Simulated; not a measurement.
# Tb2Cd4, PBE +U: a self-consistent calculation at fixed positions

Program: an electronic-structure code (development build), plane waves with its own PAW datasets. The cell matches entry 1524773 of the Crystallography Open Database, at 1.025 times its volume per atom.

## Input

Lengths are in Å, energies in eV and positions fractional. Keys for the starting density, mixing and convergence are left out.

```yaml
crystal:
  lattice:
    - [9.89167194, 0.0, 0.0]
    - [-2.47291799, 4.28321495, 0.0]
    - [0.0, 0.0, 3.47872255]
  atoms:
    - { symbol: Tb, position: [0.0, 0.0, 0.0], spin: 6.0 }
    - { symbol: Tb, position: [0.5, 0.0, 0.0], spin: 6.0 }
    - { symbol: Cd, position: [0.16665, 0.6667, 0.5] }
    - { symbol: Cd, position: [0.66665, 0.6667, 0.5] }
    - { symbol: Cd, position: [0.3333, 0.3333, 0.5] }
    - { symbol: Cd, position: [0.8333, 0.3333, 0.5] }
kpoints:
  mp_grid: { grid: [2, 4, 5], shift: [0.0, 0.0, 0.0] }
magnetization:
  spin_polarized: true
scf:
  occupations: { method: fermi_dirac }
hamiltonian:
  pseudopotentials: { kind: paw }
  xc: pbe
  hubbard:
    projectors: all-electron-ortho-atomic
    sites: [{ species: Tb, l: f, u_eff: 3.15 }]
basis:
  ecutwfc: 420
```

## Result

- Free energy: -52906.6739 eV per cell, -8817.7790 eV per atom (its zero depends on the PAW datasets)
- Energy extrapolated to zero smearing: -52906.5904 eV per cell
- Valence electrons: 118
- k-points at the start of the run: 22 (the crystal's symmetry wasn't imposed)
- Spin: collinear
- Total spin moment of the cell: about 13.1 μB

Electrons near each atom are the smooth valence density's integral over a sphere (radii in Å: Tb 1.40, Cd 1.40). The spheres may overlap, only waves up to 11 Å⁻¹ are summed, and the values aren't ionic charges. The spin moments are the program's own, from other spheres that don't overlap.

| Atom | Electrons | Spin moment, μB |
|---|---|---|
| Tb 1 | 16.64 | 6.20 |
| Tb 2 | 16.64 | 6.20 |
| Cd 3 | 18.83 | 0.02 |
| Cd 4 | 18.83 | 0.02 |
| Cd 5 | 18.83 | 0.02 |
| Cd 6 | 18.83 | 0.02 |

Long-wave Fourier components of the smooth valence density, as its integral over the cell times exp(-iG·r), in electrons:

| h k l | d, Å | Re | Im |
|---|---|---|---|
| 2 -1 0 | 4.283 | -3.86 | -0.01 |
| 2 0 0 | 4.283 | -3.86 | -0.01 |
| 0 1 0 | 4.283 | -3.84 | 0.00 |
| 0 0 1 | 3.479 | -33.7 | 0.00 |
| 2 -1 1 | 2.700 | 45.8 | 0.01 |
| 2 -1 -1 | 2.700 | 45.8 | 0.01 |
| 2 0 1 | 2.700 | 45.8 | 0.01 |
| 2 0 -1 | 2.700 | 45.8 | 0.01 |
| 0 1 1 | 2.700 | 45.8 | 0.00 |
| 0 1 -1 | 2.700 | 45.8 | 0.00 |
| 4 -1 0 | 2.473 | 65.4 | 0.03 |
| 2 -2 0 | 2.473 | 65.4 | 0.01 |
| 2 1 0 | 2.473 | 65.4 | 0.01 |
| 4 -2 0 | 2.142 | -3.18 | -0.01 |

This state isn't known to be the ground state. An open f shell has many self-consistent states, and a run often ends in a higher one.
